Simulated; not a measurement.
# Sr2Zn2S2O2, PBE: a self-consistent calculation at fixed positions

Program: an electronic-structure code (development build), plane waves with its own PAW datasets. The cell is a known structure type with other elements put in, then strained and with its atoms displaced. It was generated, and needn't be a real material.

## Input

Lengths are in Å, energies in eV and positions fractional. Keys for the starting density, mixing and convergence are left out.

```yaml
crystal:
  lattice:
    - [3.926612, 0.00354, -0.013923]
    - [1.957563, -6.404925, -0.041214]
    - [0.021498, -0.032603, -6.118074]
  atoms:
    - { symbol: Sr, position: [0.383074, 0.212462, 0.731071] }
    - { symbol: Sr, position: [0.596251, 0.77664, 0.257949] }
    - { symbol: Zn, position: [0.060822, 0.811275, 0.73821] }
    - { symbol: Zn, position: [0.876901, 0.175196, 0.240779] }
    - { symbol: S, position: [0.712068, 0.622427, 0.750969] }
    - { symbol: S, position: [0.293696, 0.393243, 0.258793] }
    - { symbol: O, position: [0.019191, 0.987705, 0.991536] }
    - { symbol: O, position: [0.015762, 0.992408, 0.511075] }
kpoints:
  mp_grid: { grid: [5, 3, 3], shift: [0.0, 0.0, 0.5] }
magnetization:
  spin_polarized: false
scf:
  occupations: { method: fermi_dirac }
  lower_state_search: "off"
hamiltonian:
  pseudopotentials: { kind: paw }
  xc: pbe
basis:
  ecutwfc: 420
```

## Result

- Free energy: -16674.0698 eV per cell, -2084.2587 eV per atom (its zero depends on the PAW datasets)
- Energy extrapolated to zero smearing: -16674.0698 eV per cell
- Valence electrons: 68
- k-points at the start of the run: 23
- Spin: not polarised

Electrons near each atom are the smooth valence density's integral over a sphere (radii in Å: Sr 1.40, Zn 1.40, S 1.32, O 0.95). The spheres may overlap, only waves up to 11 Å⁻¹ are summed, and the values aren't ionic charges.

| Atom | Electrons |
|---|---|
| Sr 1 | 7.98 |
| Sr 2 | 7.98 |
| Zn 3 | 12.20 |
| Zn 4 | 11.59 |
| S 5 | 5.47 |
| S 6 | 5.36 |
| O 7 | 5.64 |
| O 8 | 5.68 |

Long-wave Fourier components of the smooth valence density, as the integral over the cell of the density times exp(-iG·r), in electrons:

| h k l | d, Å | Re | Im |
|---|---|---|---|
| 0 1 0 | 6.406 | 15.9 | 1.61 |
| 0 0 1 | 6.118 | -1.73 | 0.68 |
| 0 1 1 | 4.448 | -10.9 | 0.17 |
| 0 1 -1 | 4.401 | 10.7 | -1.00 |
| 1 0 0 | 3.756 | 14.5 | 1.37 |
| 1 1 0 | 3.752 | 13.4 | 2.55 |
| 1 1 1 | 3.213 | -9.25 | -3.58 |
| 1 0 1 | 3.206 | 10.1 | 3.89 |
| 0 2 0 | 3.203 | -10.4 | -0.51 |
| 1 0 -1 | 3.196 | -9.23 | -2.04 |
| 1 1 -1 | 3.184 | 10.7 | 1.73 |
| 0 0 2 | 3.059 | -22.3 | -2.71 |
| 1 -1 0 | 2.893 | 14.5 | -1.66 |
| 1 2 0 | 2.888 | 15.5 | -0.51 |

This state isn't known to be the ground state.
